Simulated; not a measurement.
# B4Ge6I2, r2SCAN with spin-orbit coupling: a self-consistent calculation at fixed positions

Program: an electronic-structure code (development build), plane waves with its own PAW datasets. The cell is a known structure type with other elements put in, at an estimated volume. It was generated, and needn't be a real material.

## Input

Lengths are in Å, energies in eV and positions fractional. Keys for the starting density, mixing and convergence are left out.

```yaml
crystal:
  lattice:
    - [3.722788, 4.215517, 0.0]
    - [3.722788, -4.215517, 0.0]
    - [1.155532, 0.0, -6.689845]
  atoms:
    - { symbol: B, position: [0.141, 0.859, 0.0] }
    - { symbol: B, position: [0.859, 0.141, 0.5] }
    - { symbol: B, position: [0.645, 0.355, 0.931] }
    - { symbol: B, position: [0.355, 0.645, 0.431] }
    - { symbol: Ge, position: [0.19, 0.104, 0.676] }
    - { symbol: Ge, position: [0.104, 0.19, 0.176] }
    - { symbol: Ge, position: [0.032, 0.452, 0.96] }
    - { symbol: Ge, position: [0.452, 0.032, 0.46] }
    - { symbol: Ge, position: [0.432, 0.344, 0.239] }
    - { symbol: Ge, position: [0.344, 0.432, 0.739] }
    - { symbol: I, position: [0.614, 0.866, 0.94] }
    - { symbol: I, position: [0.866, 0.614, 0.44] }
kpoints:
  mp_grid: { grid: [3, 3, 3], shift: [0.5, 0.5, 0.5] }
magnetization:
  noncollinear: true
  spin_orbit: true
scf:
  occupations: { method: methfessel_paxton, width: 0.1555 }
hamiltonian:
  pseudopotentials: { kind: paw_fr }
  xc: r2scan
basis:
  ecutwfc: 500
```

## Result

- Free energy: -41443.9368 eV per cell, -3453.6614 eV per atom (its zero depends on the PAW datasets)
- Energy extrapolated to zero smearing: -41443.9364 eV per cell
- Valence electrons: 130
- k-points at the start of the run: 10
- Spin: spinor wavefunctions, with every site's spin moment under 0.01 μB

Electrons near each atom are the smooth valence density's integral over a sphere (radii in Å: B 1.15, Ge 1.40, I 1.40). The spheres may overlap, only waves up to 11 Å⁻¹ are summed, and the values aren't ionic charges.

| Atom | Electrons |
|---|---|
| B 1 | 2.31 |
| B 2 | 2.31 |
| B 3 | 2.43 |
| B 4 | 2.43 |
| Ge 5 | 13.70 |
| Ge 6 | 13.70 |
| Ge 7 | 13.58 |
| Ge 8 | 13.58 |
| Ge 9 | 13.63 |
| Ge 10 | 13.63 |
| I 11 | 15.06 |
| I 12 | 15.06 |

Long-wave Fourier components of the smooth valence density, as its integral over the cell times exp(-iG·r), in electrons:

| h k l | d, Å | Re | Im |
|---|---|---|---|
| 0 1 0 | 5.535 | -4.60 | -20.3 |
| 1 0 0 | 5.535 | -4.60 | -20.3 |
| 0 1 1 | 4.562 | -13.3 | -0.16 |
| 1 0 1 | 4.562 | 13.3 | 0.16 |
| 1 -1 0 | 4.215 | 16.8 | 0.00 |
| 0 1 -1 | 4.019 | 0.35 | -3.16 |
| 1 0 -1 | 4.019 | -0.35 | 3.16 |
| 1 1 0 | 3.668 | -40.2 | -4.54 |
| 1 -1 1 | 3.567 | -11.0 | 29.2 |
| 1 -1 -1 | 3.567 | 11.0 | 29.2 |
| 0 0 2 | 3.345 | 6.20 | 7.86 |
| 0 1 2 | 3.041 | -13.6 | 18.3 |
| 1 0 2 | 3.041 | -13.6 | 18.3 |
| 0 2 0 | 2.767 | 13.5 | 1.96 |

This state isn't known to be the ground state.
